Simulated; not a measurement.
# Sn2Li2Mg2Pd2, PBEsol: a self-consistent calculation at fixed positions

Program: an electronic-structure code (development build), plane waves with its own PAW datasets. The cell is strained, with displaced atoms. It was generated, and needn't be a real material.

## Input

Lengths are in Å, energies in eV and positions fractional. Keys for the starting density, mixing and convergence are left out.

```yaml
crystal:
  lattice:
    - [-3.33691, 6.55738, 3.357621]
    - [3.249501, -0.002407, 3.275025]
    - [3.256884, 3.243572, -0.00979]
  atoms:
    - { symbol: Sn, position: [0.004792, 0.008425, 0.997521] }
    - { symbol: Sn, position: [0.500822, 0.500419, 0.002948] }
    - { symbol: Li, position: [0.374573, 0.118977, 0.74987] }
    - { symbol: Li, position: [0.879352, 0.631326, 0.750913] }
    - { symbol: Mg, position: [0.249043, 0.757592, 0.509055] }
    - { symbol: Mg, position: [0.750064, 0.246359, 0.496794] }
    - { symbol: Pd, position: [0.130235, 0.375263, 0.255908], spin: 1, spin_axis: [-0.0973, 0.21511, -0.97173] }
    - { symbol: Pd, position: [0.627635, 0.873253, 0.247872], spin: 1, spin_axis: [0.45027, -0.11716, 0.88518] }
kpoints:
  mp_grid: { grid: [3, 5, 5], shift: [0.0, 0.0, 0.5] }
magnetization:
  noncollinear: true
  spin_orbit: false
scf:
  occupations: { method: fermi_dirac, width: 0.1488 }
hamiltonian:
  pseudopotentials: { kind: paw }
  xc: pbesol
basis:
  ecutwfc: 420
```

## Result

- Free energy: -29947.7578 eV per cell, -3743.4697 eV per atom (its zero depends on the PAW datasets)
- Energy extrapolated to zero smearing: -29947.6723 eV per cell
- Valence electrons: 90
- k-points at the start of the run: 38
- Spin: spinor wavefunctions, with every site's spin moment under 0.01 μB

Electrons near each atom are the smooth valence density's integral over a sphere (radii in Å: Sn 1.40, Li 1.40, Mg 1.40, Pd 1.40). The spheres may overlap, only waves up to 11 Å⁻¹ are summed, and the values aren't ionic charges.

| Atom | Electrons |
|---|---|
| Sn 1 | 12.31 |
| Sn 2 | 12.30 |
| Li 3 | 2.80 |
| Li 4 | 2.78 |
| Mg 5 | 8.95 |
| Mg 6 | 8.94 |
| Pd 7 | 17.32 |
| Pd 8 | 17.30 |

Long-wave Fourier components of the smooth valence density, as the integral over the cell of the density times exp(-iG·r), in electrons:

| h k l | d, Å | Re | Im |
|---|---|---|---|
| 1 0 0 | 7.664 | -0.09 | -0.56 |
| 0 1 0 | 3.950 | 0.55 | -0.26 |
| 0 1 1 | 3.926 | -0.67 | 0.62 |
| 1 0 1 | 3.923 | -0.01 | 0.82 |
| 2 0 0 | 3.832 | 2.67 | -23.9 |
| 0 0 1 | 3.779 | 3.55 | -22.7 |
| 1 -1 0 | 3.769 | 4.59 | 22.9 |
| 1 1 1 | 3.765 | 4.64 | 22.5 |
| 1 1 0 | 3.300 | 3.42 | -0.38 |
| 1 -1 -1 | 3.275 | 3.40 | 1.18 |
| 2 0 1 | 3.261 | 3.50 | 0.81 |
| 1 0 -1 | 3.028 | -0.91 | -0.24 |
| 2 1 1 | 3.011 | 1.47 | -1.58 |
| 2 -1 0 | 3.004 | -0.41 | -0.16 |

This state isn't known to be the ground state.
